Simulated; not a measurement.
# Tl2Mn4O8, PBE +U: a self-consistent calculation at fixed positions

Program: an electronic-structure code (development build), plane waves with its own PAW datasets. The cell is a known structure type with other elements put in, at an estimated volume. It was generated, and needn't be a real material.

## Input

Lengths are in Å, energies in eV and positions fractional. Keys for the starting density, mixing and convergence are left out.

```yaml
crystal:
  lattice:
    - [0.0, 4.40399009, 4.40399009]
    - [4.40399009, 0.0, 4.40399009]
    - [4.40399009, 4.40399009, 0.0]
  atoms:
    - { symbol: Tl, position: [0.125, 0.125, 0.125] }
    - { symbol: Tl, position: [0.875, 0.875, 0.875] }
    - { symbol: Mn, position: [0.5, 0.5, 0.5] }
    - { symbol: Mn, position: [0.0, 0.5, 0.5] }
    - { symbol: Mn, position: [0.5, 0.5, 0.0] }
    - { symbol: Mn, position: [0.5, 0.0, 0.5] }
    - { symbol: O, position: [0.2628, 0.2628, 0.2628] }
    - { symbol: O, position: [0.2884, 0.7372, 0.7372] }
    - { symbol: O, position: [0.2628, 0.2628, 0.7116] }
    - { symbol: O, position: [0.7372, 0.2884, 0.7372] }
    - { symbol: O, position: [0.7116, 0.2628, 0.2628] }
    - { symbol: O, position: [0.7372, 0.7372, 0.7372] }
    - { symbol: O, position: [0.2628, 0.7116, 0.2628] }
    - { symbol: O, position: [0.7372, 0.7372, 0.2884] }
kpoints:
  mp_grid: { grid: [4, 4, 4], shift: [0.0, 0.0, 0.0] }
magnetization:
  spin_polarized: true
scf:
  occupations: { method: cold, width: 0.0586 }
hamiltonian:
  pseudopotentials: { kind: paw }
  xc: pbe
  hubbard:
    projectors: all-electron-ortho-atomic
    sites: [{ species: Mn, l: d, u_eff: 4.31 }]
basis:
  ecutwfc: 420
```

## Result

- Free energy: -43013.9980 eV per cell, -3072.4284 eV per atom (its zero depends on the PAW datasets)
- Energy extrapolated to zero smearing: -43013.9978 eV per cell
- Valence electrons: 134
- k-points at the start of the run: 8
- Spin: collinear
- Total spin moment of the cell: about 17.9 μB

Electrons near each atom are the smooth valence density's integral over a sphere (radii in Å: Tl 1.40, Mn 1.40, O 0.95). The spheres may overlap, only waves up to 11 Å⁻¹ are summed, and the values aren't ionic charges. The spin moments are the program's own, from other spheres that don't overlap.

| Atom | Electrons | Spin moment, μB |
|---|---|---|
| Tl 1 | 11.54 | 0.02 |
| Tl 2 | 11.54 | 0.02 |
| Mn 3 | 14.49 | 3.94 |
| Mn 4 | 14.49 | 3.94 |
| Mn 5 | 14.49 | 3.94 |
| Mn 6 | 14.49 | 3.94 |
| O 7 | 5.69 | -0.04 |
| O 8 | 5.69 | -0.04 |
| O 9 | 5.69 | -0.04 |
| O 10 | 5.69 | -0.04 |
| O 11 | 5.69 | -0.04 |
| O 12 | 5.69 | -0.04 |
| O 13 | 5.69 | -0.04 |
| O 14 | 5.69 | -0.04 |

Long-wave Fourier components of the smooth valence density, as its integral over the cell times exp(-iG·r), in electrons:

| h k l | d, Å | Re | Im |
|---|---|---|---|
| 0 0 1 | 5.085 | -16.7 | 0.00 |
| 0 1 0 | 5.085 | -16.7 | 0.00 |
| 1 0 0 | 5.085 | -16.7 | 0.00 |
| 1 1 1 | 5.085 | 16.7 | 0.00 |
| 0 1 -1 | 3.114 | 15.2 | 0.00 |
| 1 0 -1 | 3.114 | 15.2 | 0.00 |
| 1 1 2 | 3.114 | -15.2 | 0.00 |
| 1 2 1 | 3.114 | -15.2 | 0.00 |
| 1 -1 0 | 3.114 | 15.2 | 0.00 |
| 2 1 1 | 3.114 | -15.2 | 0.00 |
| 0 1 2 | 2.656 | -26.2 | 0.00 |
| 0 2 1 | 2.656 | -26.2 | 0.00 |
| 1 0 2 | 2.656 | -26.2 | 0.00 |
| 1 1 -1 | 2.656 | 26.2 | 0.00 |

This state isn't known to be the ground state.
